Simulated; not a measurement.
# Cu4H4, LDA: a self-consistent calculation at fixed positions

Program: an electronic-structure code (development build), plane waves with its own PAW datasets. The cell is strained, with displaced atoms. It was generated, and needn't be a real material.

## Input

Lengths are in Å, energies in eV and positions fractional. Keys for the starting density, mixing and convergence are left out.

```yaml
crystal:
  lattice:
    - [4.268061, 2.503207, 0.021921]
    - [-1.422644, 2.503132, -0.00223]
    - [1.441968, 2.510182, 4.554874]
  atoms:
    - { symbol: Cu, position: [0.176219, 0.530418, 0.004994] }
    - { symbol: Cu, position: [0.661755, 0.994902, 0.009256] }
    - { symbol: Cu, position: [0.080277, 0.760877, 0.498943] }
    - { symbol: Cu, position: [0.57547, 0.250472, 0.505311] }
    - { symbol: H, position: [0.464293, 0.789378, 0.39153] }
    - { symbol: H, position: [0.969796, 0.319682, 0.379325] }
    - { symbol: H, position: [0.407603, 0.08239, 0.88047] }
    - { symbol: H, position: [0.892454, 0.554878, 0.887499] }
kpoints:
  mp_grid: { grid: [4, 7, 4], shift: [0.0, 0.0, 0.5] }
magnetization:
  spin_polarized: false
scf:
  occupations: { method: fermi_dirac }
  lower_state_search: "off"
hamiltonian:
  pseudopotentials: { kind: paw }
  xc: lda
basis:
  ecutwfc: 420
```

## Result

- Free energy: -26284.4257 eV per cell, -3285.5532 eV per atom (its zero depends on the PAW datasets)
- Energy extrapolated to zero smearing: -26284.4250 eV per cell
- Valence electrons: 80
- k-points at the start of the run: 56
- Spin: not polarised

Electrons near each atom are the smooth valence density's integral over a sphere (radii in Å: Cu 1.40, H 0.66). The spheres may overlap, only waves up to 11 Å⁻¹ are summed, and the values aren't ionic charges.

| Atom | Electrons |
|---|---|
| Cu 1 | 18.66 |
| Cu 2 | 18.69 |
| Cu 3 | 18.66 |
| Cu 4 | 18.68 |
| H 5 | 0.71 |
| H 6 | 0.71 |
| H 7 | 0.72 |
| H 8 | 0.70 |

Long-wave Fourier components of the smooth valence density, as the integral over the cell of the density times exp(-iG·r), in electrons:

| h k l | d, Å | Re | Im |
|---|---|---|---|
| 0 0 1 | 4.545 | -0.04 | -1.04 |
| 1 0 1 | 4.362 | -1.05 | -0.63 |
| 1 0 0 | 4.329 | -1.59 | -1.14 |
| 0 1 0 | 2.746 | 1.00 | 3.01 |
| 0 1 1 | 2.743 | 0.08 | 2.69 |
| 1 0 2 | 2.594 | -0.21 | 0.37 |
| 1 0 -1 | 2.574 | -0.87 | 0.15 |
| 1 1 1 | 2.503 | -24.7 | 1.61 |
| 2 0 1 | 2.474 | -30.0 | 0.34 |
| 1 -1 0 | 2.474 | -27.2 | -1.83 |
| 0 0 2 | 2.272 | 49.9 | -0.93 |
| 1 1 2 | 2.195 | 5.73 | 42.3 |
| 1 1 0 | 2.190 | 1.12 | 41.7 |
| 2 0 2 | 2.181 | -2.64 | -38.5 |

This state isn't known to be the ground state.
